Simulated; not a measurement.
# Se2In2Cl4F12, PBE: a self-consistent calculation at fixed positions

Program: an electronic-structure code (development build), plane waves with its own PAW datasets. The cell is a stack of two films. It was generated, and needn't be a real material.

## Input

Lengths are in Å, energies in eV and positions fractional. Keys for the starting density, mixing and convergence are left out.

```yaml
crystal:
  lattice:
    - [4.2268, 0.052618, -0.005809]
    - [-1.082427, -7.297197, 0.05743]
    - [-0.016597, -0.093422, 12.081785]
  atoms:
    - { symbol: Se, position: [0.857573, 0.864287, 0.073638] }
    - { symbol: Se, position: [0.164933, 0.511159, 0.141527] }
    - { symbol: In, position: [0.381313, 0.003894, 0.189923] }
    - { symbol: In, position: [0.562909, 0.351049, 0.235595] }
    - { symbol: Cl, position: [0.071594, 0.801618, 0.717231] }
    - { symbol: Cl, position: [0.520955, 0.295959, 0.824398] }
    - { symbol: Cl, position: [0.712803, 0.79631, 0.381307] }
    - { symbol: Cl, position: [0.28093, 0.303254, 0.486447] }
    - { symbol: F, position: [0.720919, 0.794531, 0.632329] }
    - { symbol: F, position: [0.292922, 0.299828, 0.897556] }
    - { symbol: F, position: [0.028442, 0.799864, 0.957171] }
    - { symbol: F, position: [0.549543, 0.287444, 0.57797] }
    - { symbol: F, position: [0.025779, 0.074814, 0.688891] }
    - { symbol: F, position: [0.520561, 0.007839, 0.826957] }
    - { symbol: F, position: [0.789374, 0.541755, 0.376532] }
    - { symbol: F, position: [0.250443, 0.59447, 0.513661] }
    - { symbol: F, position: [0.307396, 0.016712, 0.489306] }
    - { symbol: F, position: [0.76508, 0.091348, 0.369498] }
    - { symbol: F, position: [0.498426, 0.589902, 0.833086] }
    - { symbol: F, position: [0.943716, 0.523732, 0.695504] }
kpoints:
  mp_grid: { grid: [4, 3, 2], shift: [0.5, 0.5, 0.0] }
magnetization:
  spin_polarized: false
scf:
  occupations: { method: fermi_dirac }
  lower_state_search: "off"
hamiltonian:
  pseudopotentials: { kind: paw }
  xc: pbe
basis:
  ecutwfc: 420
```

## Result

- Free energy: -36122.7884 eV per cell, -1806.1394 eV per atom (its zero depends on the PAW datasets)
- Energy extrapolated to zero smearing: -36122.7023 eV per cell
- Valence electrons: 170
- k-points at the start of the run: 12
- Spin: not polarised

Electrons near each atom are the smooth valence density's integral over a sphere (radii in Å: Se 1.40, In 1.40, Cl 1.28, F 0.96). The spheres may overlap, only waves up to 11 Å⁻¹ are summed, and the values aren't ionic charges.

| Atom | Electrons |
|---|---|
| Se 1 | 15.53 |
| Se 2 | 14.90 |
| In 3 | 11.35 |
| In 4 | 11.41 |
| Cl 5 | 5.89 |
| Cl 6 | 8.01 |
| Cl 7 | 5.92 |
| Cl 8 | 6.37 |
| F 9 | 6.54 |
| F 10 | 7.14 |
| F 11 | 6.73 |
| F 12 | 6.68 |
| F 13 | 6.51 |
| F 14 | 6.51 |
| F 15 | 6.59 |
| F 16 | 6.47 |
| F 17 | 6.49 |
| F 18 | 6.56 |
| F 19 | 6.52 |
| F 20 | 6.51 |

Long-wave Fourier components of the smooth valence density, as its integral over the cell times exp(-iG·r), in electrons:

| h k l | d, Å | Re | Im |
|---|---|---|---|
| 0 0 1 | 12.081 | -0.90 | -5.86 |
| 0 1 0 | 7.282 | 0.53 | 5.30 |
| 0 1 1 | 6.280 | -0.32 | 12.5 |
| 0 1 -1 | 6.195 | 5.62 | 7.78 |
| 0 0 2 | 6.040 | -9.34 | -13.0 |
| 0 1 2 | 4.685 | 15.9 | 10.7 |
| 0 1 -2 | 4.614 | -5.44 | 10.6 |
| 1 0 0 | 4.173 | -6.36 | -2.14 |
| 0 0 3 | 4.027 | -21.4 | -9.14 |
| 1 0 -1 | 3.945 | 4.54 | -9.06 |
| 1 0 1 | 3.944 | 10.5 | -3.13 |
| 1 -1 0 | 3.898 | 12.6 | -17.4 |
| 1 -1 -1 | 3.719 | 4.30 | -7.38 |
| 1 -1 1 | 3.701 | 7.98 | 11.8 |

This state isn't known to be the ground state.
